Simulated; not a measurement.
# KLaO2, PBE: a self-consistent calculation at fixed positions

Program: an electronic-structure code (development build), plane waves with its own PAW datasets. The cell matches entry 1534369 of the Crystallography Open Database, at 1.022 times its volume per atom.

## Input

Lengths are in Å, energies in eV and positions fractional. Keys for the starting density, mixing and convergence are left out.

```yaml
crystal:
  lattice:
    - [3.726617, 0.0, 0.0]
    - [-1.863308, 3.227351, 0.0]
    - [-1.863308, 1.075784, 6.281534]
  atoms:
    - { symbol: K, position: [0.0, 0.0, 0.0] }
    - { symbol: La, position: [0.5, 0.5, 0.5] }
    - { symbol: O, position: [0.24, 0.76, 0.72] }
    - { symbol: O, position: [0.76, 0.24, 0.28] }
kpoints:
  mp_grid: { grid: [6, 6, 3], shift: [0.5, 0.5, 0.0] }
magnetization:
  spin_polarized: false
scf:
  occupations: { method: fermi_dirac }
  lower_state_search: "off"
hamiltonian:
  pseudopotentials: { kind: paw }
  xc: pbe
basis:
  ecutwfc: 420
```

## Result

- Free energy: -8928.0533 eV per cell, -2232.0133 eV per atom (its zero depends on the PAW datasets)
- Energy extrapolated to zero smearing: -8928.0533 eV per cell
- Valence electrons: 32
- k-points at the start of the run: 33
- Spin: not polarised

Electrons near each atom are the smooth valence density's integral over a sphere (radii in Å: K 1.40, La 1.40, O 0.95). The spheres may overlap, only waves up to 11 Å⁻¹ are summed, and the values aren't ionic charges.

| Atom | Electrons |
|---|---|
| K 1 | 7.90 |
| La 2 | 8.20 |
| O 3 | 5.59 |
| O 4 | 5.59 |

Long-wave Fourier components of the smooth valence density, as its integral over the cell times exp(-iG·r), in electrons:

| h k l | d, Å | Re | Im |
|---|---|---|---|
| 0 0 1 | 6.282 | -2.92 | 0.00 |
| 0 1 0 | 3.181 | 1.52 | 0.00 |
| 1 0 0 | 3.181 | 1.52 | 0.00 |
| 1 -1 -1 | 3.181 | 1.52 | 0.00 |
| 0 0 2 | 3.141 | 0.89 | 0.00 |
| 0 1 1 | 3.053 | 0.11 | 0.00 |
| 1 0 -1 | 3.053 | 0.11 | 0.00 |
| 1 -1 0 | 3.053 | 0.11 | 0.00 |
| 0 1 -1 | 2.663 | 15.9 | 0.00 |
| 1 0 1 | 2.663 | 15.9 | 0.00 |
| 1 -1 -2 | 2.663 | 15.9 | 0.00 |
| 0 1 2 | 2.451 | 3.75 | 0.00 |
| 1 0 -2 | 2.451 | 3.75 | 0.00 |
| 1 -1 1 | 2.451 | 3.75 | 0.00 |

This state isn't known to be the ground state.
